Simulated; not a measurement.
# BIBi, a composed functional: a self-consistent calculation at fixed positions

Program: an electronic-structure code (development build), plane waves with its own PAW datasets. The cell is a known structure type with other elements put in, then strained and with its atoms displaced. It was generated, and needn't be a real material.

## Input

Lengths are in Å, energies in eV and positions fractional. Keys for the starting density, mixing and convergence are left out.

```yaml
crystal:
  lattice:
    - [3.885561, 0.006836, 0.007092]
    - [-1.93686, 3.322785, -0.003337]
    - [0.011153, 0.000379, 6.109224]
  atoms:
    - { symbol: B, position: [0.652925, 0.322471, 0.462765] }
    - { symbol: I, position: [0.349512, 0.644901, 0.68392] }
    - { symbol: Bi, position: [0.974637, 0.999054, 0.995195] }
kpoints:
  mp_grid: { grid: [5, 5, 3], shift: [0.5, 0.0, 0.0] }
magnetization:
  spin_polarized: false
scf:
  occupations: { method: fermi_dirac }
  lower_state_search: "off"
hamiltonian:
  pseudopotentials: { kind: paw }
  xc: { exchange: { rpw86: 0.15, rpbe: 0.85 }, correlation: pbesol }
basis:
  ecutwfc: 420
```

## Result

- Free energy: -20130.3497 eV per cell, -6710.1166 eV per atom (its zero depends on the PAW datasets)
- Energy extrapolated to zero smearing: -20130.3159 eV per cell
- Valence electrons: 35
- k-points at the start of the run: 38
- Spin: not polarised

Electrons near each atom are the smooth valence density's integral over a sphere (radii in Å: B 1.15, I 1.40, Bi 1.40). The spheres may overlap, only waves up to 11 Å⁻¹ are summed, and the values aren't ionic charges.

| Atom | Electrons |
|---|---|
| B 1 | 2.20 |
| I 2 | 15.16 |
| Bi 3 | 12.82 |

Long-wave Fourier components of the smooth valence density, as its integral over the cell times exp(-iG·r), in electrons:

| h k l | d, Å | Re | Im |
|---|---|---|---|
| 0 0 1 | 6.109 | 4.23 | 13.1 |
| 1 0 0 | 3.360 | 1.40 | -6.27 |
| 1 -1 0 | 3.350 | 4.80 | 10.5 |
| 0 1 0 | 3.326 | 1.37 | 7.31 |
| 0 0 2 | 3.055 | 2.21 | -6.40 |
| 1 0 1 | 2.948 | 18.2 | -1.42 |
| 1 -1 1 | 2.941 | 0.32 | -3.78 |
| 1 0 -1 | 2.940 | 3.02 | 8.36 |
| 1 -1 -1 | 2.933 | 18.2 | 0.51 |
| 0 1 1 | 2.921 | 3.18 | -7.18 |
| 0 1 -1 | 2.921 | 18.0 | 3.12 |
| 1 0 2 | 2.264 | 3.28 | 9.01 |
| 1 -1 2 | 2.261 | 12.0 | -2.79 |
| 1 0 -2 | 2.257 | 12.8 | 2.01 |

This state isn't known to be the ground state.
